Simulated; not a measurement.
# Nb2P2S2, a composed functional: a self-consistent calculation at fixed positions

Program: an electronic-structure code (development build), plane waves with its own PAW datasets. The cell is a crystal's, with a point defect. It was generated, and needn't be a real material.

## Input

Lengths are in Å, energies in eV and positions fractional. Keys for the starting density, mixing and convergence are left out.

```yaml
crystal:
  lattice:
    - [0.113526, -0.107142, 4.867095]
    - [3.433302, 0.00322, 0.082604]
    - [1.665451, 5.943848, -2.526939]
  atoms:
    - { symbol: Nb, position: [0.707845, 0.878681, 0.311076], spin: 1.0 }
    - { symbol: P, position: [0.432952, 0.101257, 0.788471] }
    - { symbol: P, position: [0.191713, 0.516718, 0.973303] }
    - { symbol: Nb, position: [0.764147, 0.466398, 0.99805], spin: 1.0 }
    - { symbol: S, position: [0.256829, 0.830055, 0.44044] }
    - { symbol: S, position: [0.722163, 0.253998, 0.572554] }
kpoints:
  mp_grid: { grid: [2, 3, 2], shift: [0, 0, 0] }
magnetization:
  spin_polarized: true
scf:
  occupations: { method: fermi_dirac }
hamiltonian:
  pseudopotentials: { kind: paw }
  xc:
    exchange: pbe
    correlation: pbe
    exx: [{ coeff: 0.233, omega: 0.734 }, { coeff: 0.138 }]
basis:
  ecutwfc: 420
```

## Result

The hybrid ran on the mesh above. Its free energy and density were then corrected to a 4×6×3 mesh, by adding the change that a PBE run showed between the two meshes.

- Free energy: -12423.7371 eV per cell, -2070.6229 eV per atom (its zero depends on the PAW datasets)
- Valence electrons: 48
- k-points at the start of the run: 8
- Spin: collinear
- Total spin moment of the cell: about 0.3 μB

Electrons near each atom are the smooth valence density's integral over a sphere (radii in Å: Nb 1.40, P 1.39, S 1.32). The spheres may overlap, only waves up to 11 Å⁻¹ are summed, and the values aren't ionic charges. The spin moments are the program's own, from other spheres that don't overlap.

| Atom | Electrons | Spin moment, μB |
|---|---|---|
| Nb 1 | 11.49 | 0.02 |
| P 2 | 4.88 | 0.03 |
| P 3 | 4.75 | 0.00 |
| Nb 4 | 11.91 | 0.07 |
| S 5 | 5.35 | 0.04 |
| S 6 | 5.58 | 0.00 |

Long-wave Fourier components of the smooth valence density, as its integral over the cell times exp(-iG·r), in electrons:

| h k l | d, Å | Re | Im |
|---|---|---|---|
| 0 0 1 | 5.884 | 2.63 | -5.12 |
| 1 0 -1 | 4.564 | -3.80 | 3.61 |
| 1 0 0 | 4.422 | -4.07 | 14.2 |
| 0 1 1 | 3.296 | -4.10 | -7.60 |
| 0 1 0 | 3.290 | -1.05 | 2.09 |
| 1 0 -2 | 3.122 | 3.65 | 2.49 |
| 1 0 1 | 2.987 | 6.74 | 2.76 |
| 0 0 2 | 2.942 | 5.52 | 5.87 |
| 1 1 0 | 2.867 | -2.20 | -2.04 |
| 1 -1 -1 | 2.742 | -5.70 | -1.89 |
| 1 1 -1 | 2.602 | -3.31 | -8.30 |
| 0 1 2 | 2.587 | -14.8 | 0.21 |
| 0 1 -1 | 2.578 | -14.4 | 0.92 |
| 1 1 1 | 2.554 | 0.57 | -1.31 |

This state isn't known to be the ground state.
